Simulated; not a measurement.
# Re4As3Nb, PBE: a self-consistent calculation at fixed positions

Program: an electronic-structure code (development build), plane waves with its own PAW datasets. The cell is a known structure type with other elements put in, then strained and with its atoms displaced. It was generated, and needn't be a real material.

## Input

Lengths are in Å, energies in eV and positions fractional. Keys for the starting density, mixing and convergence are left out.

```yaml
crystal:
  lattice:
    - [1.900387, 3.351451, 0.008606]
    - [-2.068715, 3.448635, -0.014415]
    - [0.117737, -2.275673, 11.005113]
  atoms:
    - { symbol: Re, position: [0.085672, 0.088618, 0.265001] }
    - { symbol: Re, position: [0.895693, 0.9056, 0.734728] }
    - { symbol: Re, position: [0.295245, 0.294801, 0.901065] }
    - { symbol: Re, position: [0.697744, 0.696003, 0.10216] }
    - { symbol: As, position: [0.266105, 0.216165, 0.696848] }
    - { symbol: As, position: [0.775742, 0.782487, 0.314965] }
    - { symbol: As, position: [0.003255, 0.004606, 0.007829] }
    - { symbol: Nb, position: [0.474671, 0.505433, 0.499314] }
kpoints:
  mp_grid: { grid: [5, 5, 2], shift: [0.5, 0.5, 0.0] }
magnetization:
  spin_polarized: false
scf:
  occupations: { method: fermi_dirac }
  lower_state_search: "off"
hamiltonian:
  pseudopotentials: { kind: paw }
  xc: pbe
basis:
  ecutwfc: 420
```

## Result

- Free energy: -62585.3134 eV per cell, -7823.1642 eV per atom (its zero depends on the PAW datasets)
- Energy extrapolated to zero smearing: -62585.1525 eV per cell
- Valence electrons: 118
- k-points at the start of the run: 26
- Spin: not polarised

Electrons near each atom are the smooth valence density's integral over a sphere (radii in Å: Re 1.40, As 1.40, Nb 1.40). The spheres may overlap, only waves up to 11 Å⁻¹ are summed, and the values aren't ionic charges.

| Atom | Electrons |
|---|---|
| Re 1 | 13.90 |
| Re 2 | 14.01 |
| Re 3 | 13.82 |
| Re 4 | 13.82 |
| As 5 | 15.29 |
| As 6 | 15.01 |
| As 7 | 14.69 |
| Nb 8 | 10.86 |

Long-wave Fourier components of the smooth valence density, as its integral over the cell times exp(-iG·r), in electrons:

| h k l | d, Å | Re | Im |
|---|---|---|---|
| 0 0 1 | 11.003 | 12.0 | -0.60 |
| 0 0 2 | 5.501 | -12.7 | 0.05 |
| 0 0 3 | 3.667 | 22.3 | -3.81 |
| 0 1 0 | 3.477 | 17.9 | 0.09 |
| 0 1 -1 | 3.432 | -9.49 | -1.43 |
| 1 1 -1 | 3.380 | 16.6 | -0.28 |
| 1 0 0 | 3.339 | 13.6 | -0.71 |
| 1 1 0 | 3.326 | -10.4 | 2.86 |
| 1 0 -1 | 3.281 | -7.96 | 3.38 |
| 0 1 1 | 3.210 | 29.8 | -1.70 |
| 1 1 -2 | 3.143 | 31.0 | -0.01 |
| 1 0 1 | 3.117 | 30.2 | -3.35 |
| 0 1 -2 | 3.106 | -19.2 | 0.75 |
| 1 1 1 | 3.019 | -17.6 | -5.72 |

This state isn't known to be the ground state.
